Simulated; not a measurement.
# Ni2Cl4, PBE +U: a self-consistent calculation at fixed positions

Program: an electronic-structure code (development build), plane waves with its own PAW datasets. The cell is a known structure type with other elements put in, at an estimated volume. It was generated, and needn't be a real material.

## Input

Lengths are in Å, energies in eV and positions fractional. Keys for the starting density, mixing and convergence are left out.

```yaml
crystal:
  lattice:
    - [5.55920365, 0.0, 0.0]
    - [0.0, 5.55920365, 0.0]
    - [0.0, 0.0, 3.65435184]
  atoms:
    - { symbol: Ni, position: [0.0, 0.0, 0.0], spin: 2.0 }
    - { symbol: Ni, position: [0.5, 0.5, 0.5], spin: -2.0 }
    - { symbol: Cl, position: [0.304, 0.304, 0.0] }
    - { symbol: Cl, position: [0.696, 0.696, 0.0] }
    - { symbol: Cl, position: [0.804, 0.196, 0.5] }
    - { symbol: Cl, position: [0.196, 0.804, 0.5] }
kpoints:
  mp_grid: { grid: [3, 3, 5], shift: [0.0, 0.0, 0.0] }
magnetization:
  spin_polarized: true
scf:
  occupations: { method: fermi_dirac, width: 0.0187 }
hamiltonian:
  pseudopotentials: { kind: paw }
  xc: pbe
  hubbard:
    projectors: all-electron-ortho-atomic
    sites: [{ species: Ni, l: d, u_eff: 4.06 }]
basis:
  ecutwfc: 420
```

## Result

- Free energy: -15998.9750 eV per cell, -2666.4958 eV per atom (its zero depends on the PAW datasets)
- Energy extrapolated to zero smearing: -15998.9750 eV per cell
- Valence electrons: 64
- k-points at the start of the run: 12
- Spin: collinear
- Total spin moment of the cell: about 0.0 μB

Electrons near each atom are the smooth valence density's integral over a sphere (radii in Å: Ni 1.38, Cl 1.28). The spheres may overlap, only waves up to 11 Å⁻¹ are summed, and the values aren't ionic charges. The spin moments are the program's own, from other spheres that don't overlap.

| Atom | Electrons | Spin moment, μB |
|---|---|---|
| Ni 1 | 17.32 | 1.58 |
| Ni 2 | 17.32 | -1.58 |
| Cl 3 | 6.29 | -0.04 |
| Cl 4 | 6.29 | -0.04 |
| Cl 5 | 6.29 | 0.04 |
| Cl 6 | 6.29 | 0.04 |

Long-wave Fourier components of the smooth valence density, as its integral over the cell times exp(-iG·r), in electrons:

| h k l | d, Å | Re | Im |
|---|---|---|---|
| 1 1 0 | 3.931 | 31.7 | 0.00 |
| 1 -1 0 | 3.931 | 31.7 | 0.00 |
| 0 1 1 | 3.054 | 22.3 | 0.00 |
| 0 1 -1 | 3.054 | 22.3 | 0.00 |
| 1 0 1 | 3.054 | 22.3 | 0.00 |
| 1 0 -1 | 3.054 | 22.3 | 0.00 |
| 0 2 0 | 2.780 | 16.3 | 0.00 |
| 2 0 0 | 2.780 | 16.3 | 0.00 |
| 1 1 1 | 2.676 | -10.4 | 0.00 |
| 1 1 -1 | 2.676 | -10.4 | 0.00 |
| 1 -1 1 | 2.676 | 10.4 | 0.00 |
| 1 -1 -1 | 2.676 | 10.4 | 0.00 |
| 1 2 0 | 2.486 | 6.04 | 0.00 |
| 1 -2 0 | 2.486 | -6.04 | 0.00 |

This state isn't known to be the ground state.
